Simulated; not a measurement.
# B4Be2, r2SCAN: a self-consistent calculation at fixed positions

Program: an electronic-structure code (development build), plane waves with its own PAW datasets. The cell is a known structure type with other elements put in, then strained and with its atoms displaced. It was generated, and needn't be a real material.

## Input

Lengths are in Å, energies in eV and positions fractional. Keys for the starting density, mixing and convergence are left out.

```yaml
crystal:
  lattice:
    - [0.000144, 2.757329, 2.755473]
    - [2.756039, 3.2e-05, 2.755585]
    - [2.755488, 2.756891, 0.000582]
  atoms:
    - { symbol: B, position: [0.612345, 0.626119, 0.630525] }
    - { symbol: B, position: [0.134238, 0.645698, 0.570627] }
    - { symbol: B, position: [0.607507, 0.603794, 0.158706] }
    - { symbol: B, position: [0.660192, 0.101017, 0.633477] }
    - { symbol: Be, position: [0.042176, 0.894059, 0.049711] }
    - { symbol: Be, position: [0.24411, 0.258756, 0.249599] }
kpoints:
  mp_grid: { grid: [6, 6, 6], shift: [0.0, 0.0, 0.0] }
magnetization:
  spin_polarized: false
scf:
  occupations: { method: methfessel_paxton, width: 0.0128 }
  lower_state_search: "off"
hamiltonian:
  pseudopotentials: { kind: paw }
  xc: r2scan
basis:
  ecutwfc: 500
```

## Result

- Free energy: -807.9158 eV per cell, -134.6526 eV per atom (its zero depends on the PAW datasets)
- Energy extrapolated to zero smearing: -807.9158 eV per cell
- Valence electrons: 16
- k-points at the start of the run: 112
- Spin: not polarised

Electrons near each atom are the smooth valence density's integral over a sphere (radii in Å: B 1.15, Be 1.31). The spheres may overlap, only waves up to 11 Å⁻¹ are summed, and the values aren't ionic charges.

| Atom | Electrons |
|---|---|
| B 1 | 3.18 |
| B 2 | 3.32 |
| B 3 | 3.26 |
| B 4 | 3.16 |
| Be 5 | 2.55 |
| Be 6 | 2.35 |

Long-wave Fourier components of the smooth valence density, as its integral over the cell times exp(-iG·r), in electrons:

| h k l | d, Å | Re | Im |
|---|---|---|---|
| 1 1 1 | 3.183 | -1.40 | -1.43 |
| 0 1 0 | 3.183 | -1.49 | 2.12 |
| 1 0 0 | 3.182 | -1.43 | 1.19 |
| 0 0 1 | 3.182 | -1.96 | 0.67 |
| 1 0 1 | 2.757 | -0.63 | -0.33 |
| 0 1 1 | 2.756 | 0.19 | 0.24 |
| 1 1 0 | 2.755 | 0.73 | 0.26 |
| 1 -1 0 | 1.949 | -0.09 | 0.16 |
| 2 1 1 | 1.949 | -0.09 | -0.23 |
| 1 1 2 | 1.949 | -0.12 | 0.27 |
| 0 1 -1 | 1.949 | -0.16 | -0.51 |
| 1 2 1 | 1.949 | -0.08 | 0.06 |
| 1 0 -1 | 1.948 | 0.02 | 0.00 |
| 2 0 1 | 1.663 | 0.11 | 0.14 |

This state isn't known to be the ground state.
